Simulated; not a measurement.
# CBH5, revPBE0: a self-consistent calculation at fixed positions

Program: an electronic-structure code (development build), plane waves with its own PAW datasets. The system is an isolated atom, molecule or cluster in a periodic box.

## Input

Lengths are in Å, energies in eV and positions fractional. Keys for the starting density, mixing and convergence are left out.

```yaml
crystal:
  lattice:
    - [10.034817, 0.0, 0.0]
    - [0.0, 9.881012, 0.0]
    - [0.0, 0.0, 10.339553]
  atoms:
    - { symbol: C, position: [0.517705089, 0.48542705, 0.58172812], spin: 0.5 }
    - { symbol: B, position: [0.50404028, 0.434736885, 0.434161763], spin: 0.5 }
    - { symbol: H, position: [0.600823624, 0.432590796, 0.625320316], spin: 0.0 }
    - { symbol: H, position: [0.547125243, 0.593834657, 0.579971785], spin: 0.0 }
    - { symbol: H, position: [0.431351975, 0.46964304, 0.632027857], spin: 0.0 }
    - { symbol: H, position: [0.590417536, 0.429725329, 0.367972143], spin: 0.0 }
    - { symbol: H, position: [0.399176376, 0.406165343, 0.399419456], spin: 0.0 }
kpoints:
  mp_grid: { grid: [1, 1, 1], shift: [0, 0, 0] }
magnetization:
  spin_polarized: true
scf:
  occupations: { method: fermi_dirac, width: 0.0243 }
hamiltonian:
  pseudopotentials: { kind: paw }
  xc: revpbe0
basis:
  ecutwfc: 420
total_charge: -1
```

## Result

- Free energy: -489.8752 eV per cell, -69.9822 eV per atom (its zero depends on the PAW datasets)
- Energy extrapolated to zero smearing: -489.8752 eV per cell
- Valence electrons: 13
- k-points at the start of the run: 1
- Spin: collinear, with every site's spin moment under 0.01 μB

Electrons near each atom are the smooth valence density's integral over a sphere (radii in Å: C 1.06, B 1.15, H 0.66). The spheres may overlap, only waves up to 11 Å⁻¹ are summed, and the values aren't ionic charges.

| Atom | Electrons |
|---|---|
| C 1 | 4.64 |
| B 2 | 3.39 |
| H 3 | 0.88 |
| H 4 | 0.84 |
| H 5 | 0.97 |
| H 6 | 0.88 |
| H 7 | 0.85 |

Long-wave Fourier components of the smooth valence density, as its integral over the cell times exp(-iG·r), in electrons:

| h k l | d, Å | Re | Im |
|---|---|---|---|
| 0 0 1 | 10.340 | -9.48 | 1.35 |
| 1 0 0 | 10.035 | -10.7 | 0.89 |
| 0 1 0 | 9.881 | -10.5 | -2.49 |
| 1 0 1 | 7.201 | 8.18 | -1.94 |
| 1 0 -1 | 7.201 | 8.89 | 0.63 |
| 0 1 1 | 7.144 | 7.66 | 0.52 |
| 0 1 -1 | 7.144 | 9.19 | 3.25 |
| 1 1 0 | 7.041 | 9.50 | 1.32 |
| 1 -1 0 | 7.041 | 9.60 | -2.92 |
| 1 1 1 | 5.820 | -6.60 | 0.39 |
| 1 1 -1 | 5.820 | -8.47 | -2.40 |
| 1 -1 1 | 5.820 | -8.08 | 3.48 |
| 1 -1 -1 | 5.820 | -7.31 | 0.95 |
| 0 0 2 | 5.170 | 3.81 | -1.91 |

This state isn't known to be the ground state.
